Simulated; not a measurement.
# LaRbO2, a composed functional with spin-orbit coupling: a self-consistent calculation at fixed positions

Program: an electronic-structure code (development build), plane waves with its own PAW datasets. The cell is strained, with displaced atoms. It was generated, and needn't be a real material.

## Input

Lengths are in Å, energies in eV and positions fractional. Keys for the starting density, mixing and convergence are left out.

```yaml
crystal:
  lattice:
    - [3.83968, 0.024103, 0.099499]
    - [-1.898966, 3.245412, -0.054138]
    - [0.160299, -2.180512, 6.719597]
  atoms:
    - { symbol: La, position: [0.512349, 0.027182, 0.513318] }
    - { symbol: Rb, position: [0.952439, 0.977669, 0.999138] }
    - { symbol: O, position: [0.19251, 0.402374, 0.656332] }
    - { symbol: O, position: [0.790456, 0.584397, 0.343823] }
kpoints:
  mp_grid: { grid: [3, 4, 2], shift: [0, 0, 0] }
magnetization:
  noncollinear: true
  spin_orbit: true
scf:
  occupations: { method: fermi_dirac, width: 0.0151 }
hamiltonian:
  pseudopotentials: { kind: paw_fr }
  xc:
    exchange: pbe
    correlation: pbe
    exx: { coeff: 0.199, omega: 0.231 }
basis:
  ecutwfc: 420
```

## Result

The hybrid ran on the mesh above. Its free energy and density were then corrected to a 5×6×3 mesh, by adding the change that a PBE run showed between the two meshes.

- Free energy: -10661.8535 eV per cell, -2665.4634 eV per atom (its zero depends on the PAW datasets)
- Valence electrons: 32
- k-points at the start of the run: 14
- Spin: spinor wavefunctions, with every site's spin moment under 0.01 μB

Electrons near each atom are the smooth valence density's integral over a sphere (radii in Å: La 1.40, Rb 1.40, O 0.95). The spheres may overlap, only waves up to 11 Å⁻¹ are summed, and the values aren't ionic charges.

| Atom | Electrons |
|---|---|
| La 1 | 8.29 |
| Rb 2 | 7.47 |
| O 3 | 5.69 |
| O 4 | 5.64 |

Long-wave Fourier components of the smooth valence density, as the integral over the cell of the density times exp(-iG·r), in electrons:

| h k l | d, Å | Re | Im |
|---|---|---|---|
| 0 0 1 | 6.710 | -7.84 | 0.73 |
| 0 0 2 | 3.355 | 5.60 | -0.76 |
| 1 0 0 | 3.303 | 2.80 | 1.90 |
| 1 -1 0 | 3.220 | 2.53 | 0.33 |
| 0 1 -1 | 3.217 | 0.18 | 1.01 |
| 1 -1 1 | 3.168 | -0.29 | 0.67 |
| 1 0 -1 | 3.116 | -0.61 | 0.80 |
| 0 1 0 | 3.096 | 0.54 | -0.45 |
| 1 0 1 | 2.830 | 12.9 | 0.87 |
| 0 1 -2 | 2.738 | 14.3 | 0.79 |
| 1 -1 -1 | 2.696 | 12.5 | 1.21 |
| 1 -1 2 | 2.606 | 6.68 | 0.88 |
| 0 1 1 | 2.528 | 7.62 | 1.51 |
| 1 0 -2 | 2.510 | 6.18 | 0.97 |

This state isn't known to be the ground state.
